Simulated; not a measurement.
# ClPd, a composed functional: a self-consistent calculation at fixed positions

Program: an electronic-structure code (development build), plane waves with its own PAW datasets. The system is an isolated atom, molecule or cluster in a periodic box.

## Input

Lengths are in Å, energies in eV and positions fractional. Keys for the starting density, mixing and convergence are left out.

```yaml
crystal:
  lattice:
    - [9.457216, 0.0, 0.0]
    - [0.0, 11.726513, 0.0]
    - [0.0, 0.0, 11.329956]
  atoms:
    - { symbol: Cl, position: [0.734941, 0.043444, 0.368555] }
    - { symbol: Pd, position: [0.674331, 0.155195, 0.238122] }
kpoints:
  mp_grid: { grid: [1, 1, 1], shift: [0.0, 0.0, 0.0] }
magnetization:
  spin_polarized: false
scf:
  occupations: { method: gaussian, width: 0.1816 }
  lower_state_search: "off"
hamiltonian:
  pseudopotentials: { kind: paw }
  xc: { exchange: b88, correlation: lyp }
basis:
  ecutwfc: 420
```

## Result

- Free energy: -8070.3957 eV per cell, -4035.1978 eV per atom (its zero depends on the PAW datasets)
- Energy extrapolated to zero smearing: -8070.3043 eV per cell
- Valence electrons: 25
- k-points at the start of the run: 1
- Spin: not polarised

Electrons near each atom are the smooth valence density's integral over a sphere (radii in Å: Cl 1.28, Pd 1.40). The spheres may overlap, only waves up to 11 Å⁻¹ are summed, and the values aren't ionic charges.

| Atom | Electrons |
|---|---|
| Cl 1 | 6.32 |
| Pd 2 | 17.19 |

Long-wave Fourier components of the smooth valence density, as its integral over the cell times exp(-iG·r), in electrons:

| h k l | d, Å | Re | Im |
|---|---|---|---|
| 0 1 0 | 11.726 | 16.3 | -16.1 |
| 0 0 1 | 11.330 | -3.43 | -22.2 |
| 1 0 0 | 9.457 | -8.35 | 21.7 |
| 0 1 1 | 8.148 | -18.6 | -13.7 |
| 0 1 -1 | 8.148 | 11.5 | 14.2 |
| 1 1 0 | 7.362 | 8.97 | 20.7 |
| 1 -1 0 | 7.362 | -18.6 | 7.99 |
| 1 0 1 | 7.260 | 19.1 | 4.67 |
| 1 0 -1 | 7.260 | -19.3 | -11.1 |
| 1 1 1 | 6.173 | 18.1 | -11.4 |
| 1 1 -1 | 6.173 | -18.5 | 5.36 |
| 1 -1 1 | 6.173 | 6.50 | 13.8 |
| 1 -1 -1 | 6.173 | -5.75 | -21.0 |
| 0 2 0 | 5.863 | -0.70 | -17.8 |

This state isn't known to be the ground state.
